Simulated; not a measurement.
# Rb2Pt3S4, PBEsol: a self-consistent calculation at fixed positions

Program: an electronic-structure code (development build), plane waves with its own PAW datasets. The cell is strained, with displaced atoms. It was generated, and needn't be a real material.

## Input

Lengths are in Å, energies in eV and positions fractional. Keys for the starting density, mixing and convergence are left out.

```yaml
crystal:
  lattice:
    - [-3.163381, 5.475247, -0.032529]
    - [3.21224, -0.01111, 6.641191]
    - [3.173563, 5.481249, 0.009527]
  atoms:
    - { symbol: Rb, position: [0.383178, 0.683516, 0.655145] }
    - { symbol: Rb, position: [0.626571, 0.323648, 0.372114] }
    - { symbol: Pt, position: [0.957213, 0.947391, 0.051917] }
    - { symbol: S, position: [0.297096, 0.240379, 0.053577] }
    - { symbol: S, position: [0.944176, 0.240977, 0.710156] }
    - { symbol: S, position: [0.755741, 0.788964, 0.97956] }
    - { symbol: S, position: [0.022272, 0.753743, 0.291617] }
    - { symbol: Pt, position: [0.034566, 0.954237, 0.52866] }
    - { symbol: Pt, position: [0.527182, 0.992394, 0.967958] }
kpoints:
  mp_grid: { grid: [4, 3, 4], shift: [0.5, 0.0, 0.0] }
magnetization:
  spin_polarized: false
scf:
  occupations: { method: fermi_dirac }
  lower_state_search: "off"
hamiltonian:
  pseudopotentials: { kind: paw }
  xc: pbesol
basis:
  ecutwfc: 420
```

## Result

- Free energy: -47127.0666 eV per cell, -5236.3407 eV per atom (its zero depends on the PAW datasets)
- Energy extrapolated to zero smearing: -47127.0614 eV per cell
- Valence electrons: 96
- k-points at the start of the run: 24
- Spin: not polarised

Electrons near each atom are the smooth valence density's integral over a sphere (radii in Å: Rb 1.40, Pt 1.40, S 1.32). The spheres may overlap, only waves up to 11 Å⁻¹ are summed, and the values aren't ionic charges.

| Atom | Electrons |
|---|---|
| Rb 1 | 7.46 |
| Rb 2 | 7.45 |
| Pt 3 | 17.82 |
| S 4 | 5.20 |
| S 5 | 5.28 |
| S 6 | 6.73 |
| S 7 | 5.66 |
| Pt 8 | 17.00 |
| Pt 9 | 17.05 |

Long-wave Fourier components of the smooth valence density, as its integral over the cell times exp(-iG·r), in electrons:

| h k l | d, Å | Re | Im |
|---|---|---|---|
| 0 1 0 | 6.620 | 42.3 | 10.4 |
| 1 0 1 | 5.478 | -8.58 | 3.42 |
| 1 -1 0 | 5.088 | 16.0 | -5.66 |
| 0 1 1 | 5.088 | 16.7 | 2.94 |
| 0 0 1 | 5.054 | 12.2 | 0.73 |
| 1 0 0 | 5.040 | 12.2 | 4.61 |
| 1 -1 1 | 4.229 | -18.0 | 2.52 |
| 1 1 1 | 4.212 | -18.1 | 8.20 |
| 1 -2 0 | 3.460 | 14.0 | -10.3 |
| 0 2 1 | 3.455 | 17.4 | 3.46 |
| 0 1 -1 | 3.424 | 16.2 | 0.44 |
| 1 1 0 | 3.415 | 14.5 | 10.5 |
| 0 2 0 | 3.310 | 13.1 | 16.0 |
| 1 -1 -1 | 3.168 | 9.26 | 12.6 |

This state isn't known to be the ground state.
